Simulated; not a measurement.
# Nd2O2Cl2, a composed functional: a self-consistent calculation at fixed positions

Program: an electronic-structure code (development build), plane waves with its own PAW datasets. The cell is a known structure type with other elements put in, at an estimated volume. It was generated, and needn't be a real material.

## Input

Lengths are in Å, energies in eV and positions fractional. Keys for the starting density, mixing and convergence are left out.

```yaml
crystal:
  lattice:
    - [3.933212, 0.0, 0.0]
    - [0.0, 3.933212, 0.0]
    - [0.0, 0.0, 7.46008]
  atoms:
    - { symbol: Nd, position: [0.0, 0.5, 0.16], spin: 3.0 }
    - { symbol: Nd, position: [0.5, 0.0, 0.84], spin: 3.0 }
    - { symbol: O, position: [0.0, 0.0, 0.0] }
    - { symbol: O, position: [0.5, 0.5, 0.0] }
    - { symbol: Cl, position: [0.0, 0.5, 0.64] }
    - { symbol: Cl, position: [0.5, 0.0, 0.36] }
kpoints:
  mp_grid: { grid: [5, 5, 3], shift: [0, 0, 0] }
magnetization:
  spin_polarized: true
scf:
  occupations: { method: cold, width: 0.2238 }
hamiltonian:
  pseudopotentials: { kind: paw }
  xc:
    exchange: pbe
    correlation: pbe
    exx: { coeff: 0.164, omega: 0.116 }
basis:
  ecutwfc: 420
```

## Result

- Free energy: -17973.8931 eV per cell, -2995.6489 eV per atom (its zero depends on the PAW datasets)
- Energy extrapolated to zero smearing: -17973.8931 eV per cell
- Valence electrons: 54
- k-points at the start of the run: 12
- Spin: collinear
- Total spin moment of the cell: about 6.0 μB

Electrons near each atom are the smooth valence density's integral over a sphere (radii in Å: Nd 1.40, O 0.95, Cl 1.28). The spheres may overlap, only waves up to 11 Å⁻¹ are summed, and the values aren't ionic charges. The spin moments are the program's own, from other spheres that don't overlap.

| Atom | Electrons | Spin moment, μB |
|---|---|---|
| Nd 1 | 11.52 | 2.88 |
| Nd 2 | 11.52 | 2.88 |
| O 3 | 5.78 | -0.02 |
| O 4 | 5.78 | -0.02 |
| Cl 5 | 6.24 | -0.01 |
| Cl 6 | 6.24 | -0.01 |

Long-wave Fourier components of the smooth valence density, as its integral over the cell times exp(-iG·r), in electrons:

| h k l | d, Å | Re | Im |
|---|---|---|---|
| 0 0 1 | 7.460 | 16.4 | 0.00 |
| 0 0 2 | 3.730 | 1.63 | 0.00 |
| 0 1 1 | 3.479 | 0.00 | 6.36 |
| 0 1 -1 | 3.479 | 0.00 | -6.36 |
| 1 0 1 | 3.479 | 0.00 | -6.36 |
| 1 0 -1 | 3.479 | 0.00 | 6.36 |
| 1 1 0 | 2.781 | -9.41 | 0.00 |
| 1 -1 0 | 2.781 | -9.41 | 0.00 |
| 0 1 2 | 2.707 | 0.00 | 16.3 |
| 0 1 -2 | 2.707 | 0.00 | -16.3 |
| 1 0 2 | 2.707 | 0.00 | -16.3 |
| 1 0 -2 | 2.707 | 0.00 | 16.3 |
| 1 1 1 | 2.606 | 6.03 | 0.00 |
| 1 1 -1 | 2.606 | 6.03 | 0.01 |

This state isn't known to be the ground state. An open f shell has many self-consistent states, and a run often ends in a higher one.
